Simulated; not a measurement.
# Si4Gd4Co2, RPBE: a self-consistent calculation at fixed positions

Program: an electronic-structure code (development build), plane waves with its own PAW datasets. The cell is disordered. It was generated, and needn't be a real material.

## Input

Lengths are in Å, energies in eV and positions fractional. Keys for the starting density, mixing and convergence are left out.

```yaml
crystal:
  lattice:
    - [6.786581, 1.303791, -1.186693]
    - [-0.25527, 6.068203, -0.578086]
    - [0.498349, -0.046083, 5.191524]
  atoms:
    - { symbol: Si, position: [0.539602, 0.668629, 0.644448] }
    - { symbol: Si, position: [0.807485, 0.84481, 0.414098] }
    - { symbol: Gd, position: [0.913003, 0.258488, 0.292219] }
    - { symbol: Gd, position: [0.235318, 0.663344, 0.258166] }
    - { symbol: Gd, position: [0.084312, 0.941827, 0.784829] }
    - { symbol: Gd, position: [0.292152, 0.358556, 0.717896] }
    - { symbol: Co, position: [0.918134, 0.559882, 0.892833] }
    - { symbol: Co, position: [0.625698, 0.624015, 0.128623] }
    - { symbol: Si, position: [0.535838, 0.998263, 0.903939] }
    - { symbol: Si, position: [0.55863, 0.131127, 0.382909] }
kpoints:
  mp_grid: { grid: [3, 3, 4], shift: [0.5, 0.0, 0.0] }
magnetization:
  spin_polarized: false
scf:
  occupations: { method: fermi_dirac }
  lower_state_search: "off"
hamiltonian:
  pseudopotentials: { kind: paw }
  xc: rpbe
basis:
  ecutwfc: 420
```

## Result

- Free energy: -50160.2337 eV per cell, -5016.0234 eV per atom (its zero depends on the PAW datasets)
- Energy extrapolated to zero smearing: -50158.6929 eV per cell
- Valence electrons: 122
- k-points at the start of the run: 19
- Spin: not polarised

Electrons near each atom are the smooth valence density's integral over a sphere (radii in Å: Si 1.40, Gd 1.40, Co 1.39). The spheres may overlap, only waves up to 11 Å⁻¹ are summed, and the values aren't ionic charges.

| Atom | Electrons |
|---|---|
| Si 1 | 3.34 |
| Si 2 | 3.47 |
| Gd 3 | 15.91 |
| Gd 4 | 15.99 |
| Gd 5 | 16.01 |
| Gd 6 | 16.05 |
| Co 7 | 16.40 |
| Co 8 | 16.62 |
| Si 9 | 3.29 |
| Si 10 | 3.30 |

Long-wave Fourier components of the smooth valence density, as its integral over the cell times exp(-iG·r), in electrons:

| h k l | d, Å | Re | Im |
|---|---|---|---|
| 1 0 0 | 6.908 | 19.3 | -6.19 |
| 0 1 0 | 5.994 | -24.7 | 11.0 |
| 0 0 1 | 5.176 | 14.4 | -1.10 |
| 1 1 0 | 4.916 | 4.90 | -9.35 |
| 1 0 -1 | 4.270 | -13.2 | 1.52 |
| 1 -1 0 | 4.218 | 5.84 | 1.84 |
| 0 1 -1 | 4.118 | -19.0 | 6.42 |
| 1 0 1 | 4.025 | 19.4 | 19.4 |
| 1 1 -1 | 3.805 | 7.82 | 6.85 |
| 0 1 1 | 3.743 | -5.88 | 23.8 |
| 2 0 0 | 3.454 | -0.85 | 0.74 |
| 1 1 1 | 3.364 | -25.3 | -29.6 |
| 1 -1 1 | 3.319 | 25.6 | 4.96 |
| 1 -1 -1 | 3.223 | -20.6 | -32.0 |

This state isn't known to be the ground state.
